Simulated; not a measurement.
# As4La4Li4, a composed functional: a self-consistent calculation at fixed positions

Program: an electronic-structure code (development build), plane waves with its own PAW datasets. The cell is a known structure type with other elements put in, then strained and with its atoms displaced. It was generated, and needn't be a real material.

## Input

Lengths are in Å, energies in eV and positions fractional. Keys for the starting density, mixing and convergence are left out.

```yaml
crystal:
  lattice:
    - [7.844793, -0.001795, -0.018112]
    - [-0.00106, 4.60127, -0.006532]
    - [-0.019046, -0.011631, 8.219482]
  atoms:
    - { symbol: As, position: [0.275043, 0.271736, 0.412619] }
    - { symbol: As, position: [0.219082, 0.750568, 0.904127] }
    - { symbol: As, position: [0.772777, 0.230646, 0.092063] }
    - { symbol: As, position: [0.739108, 0.742723, 0.596444] }
    - { symbol: La, position: [0.017359, 0.241311, 0.700278] }
    - { symbol: La, position: [0.485442, 0.751963, 0.200775] }
    - { symbol: La, position: [0.510465, 0.261711, 0.787906] }
    - { symbol: La, position: [0.995236, 0.757702, 0.297776] }
    - { symbol: Li, position: [0.163841, 0.259617, 0.090771] }
    - { symbol: Li, position: [0.354474, 0.754146, 0.578421] }
    - { symbol: Li, position: [0.666081, 0.197799, 0.418149] }
    - { symbol: Li, position: [0.843307, 0.740934, 0.920636] }
kpoints:
  mp_grid: { grid: [3, 4, 3], shift: [0.5, 0.0, 0.0] }
magnetization:
  spin_polarized: false
scf:
  occupations: { method: fermi_dirac, width: 0.0153 }
  lower_state_search: "off"
hamiltonian:
  pseudopotentials: { kind: paw }
  xc: { exchange: { rpbe: 0.18, b88: 0.82 }, correlation: pbe }
basis:
  ecutwfc: 420
```

## Result

- Free energy: -45383.0807 eV per cell, -3781.9234 eV per atom (its zero depends on the PAW datasets)
- Energy extrapolated to zero smearing: -45383.0777 eV per cell
- Valence electrons: 116
- k-points at the start of the run: 19
- Spin: not polarised

Electrons near each atom are the smooth valence density's integral over a sphere (radii in Å: As 1.40, La 1.40, Li 1.40). The spheres may overlap, only waves up to 11 Å⁻¹ are summed, and the values aren't ionic charges.

| Atom | Electrons |
|---|---|
| As 1 | 14.03 |
| As 2 | 14.01 |
| As 3 | 14.00 |
| As 4 | 14.03 |
| La 5 | 8.19 |
| La 6 | 8.17 |
| La 7 | 8.17 |
| La 8 | 8.18 |
| Li 9 | 2.66 |
| Li 10 | 2.69 |
| Li 11 | 2.68 |
| Li 12 | 2.68 |

Long-wave Fourier components of the smooth valence density, as its integral over the cell times exp(-iG·r), in electrons:

| h k l | d, Å | Re | Im |
|---|---|---|---|
| 0 0 1 | 8.219 | -0.87 | 0.89 |
| 1 0 0 | 7.845 | 1.45 | -0.57 |
| 1 0 -1 | 5.688 | 1.93 | -0.06 |
| 1 0 1 | 5.662 | 1.70 | 1.17 |
| 0 1 0 | 4.601 | 0.10 | 0.33 |
| 0 0 2 | 4.110 | 2.86 | -1.30 |
| 0 1 -1 | 4.020 | 9.46 | 1.67 |
| 0 1 1 | 4.010 | -5.61 | -0.34 |
| 1 -1 0 | 3.970 | 1.15 | 1.51 |
| 1 1 0 | 3.968 | 0.76 | 4.41 |
| 2 0 0 | 3.922 | -25.8 | 0.59 |
| 1 0 -2 | 3.647 | -34.0 | -0.36 |
| 1 0 2 | 3.634 | 35.0 | 0.46 |
| 1 1 -1 | 3.580 | 30.2 | -0.09 |

This state isn't known to be the ground state.
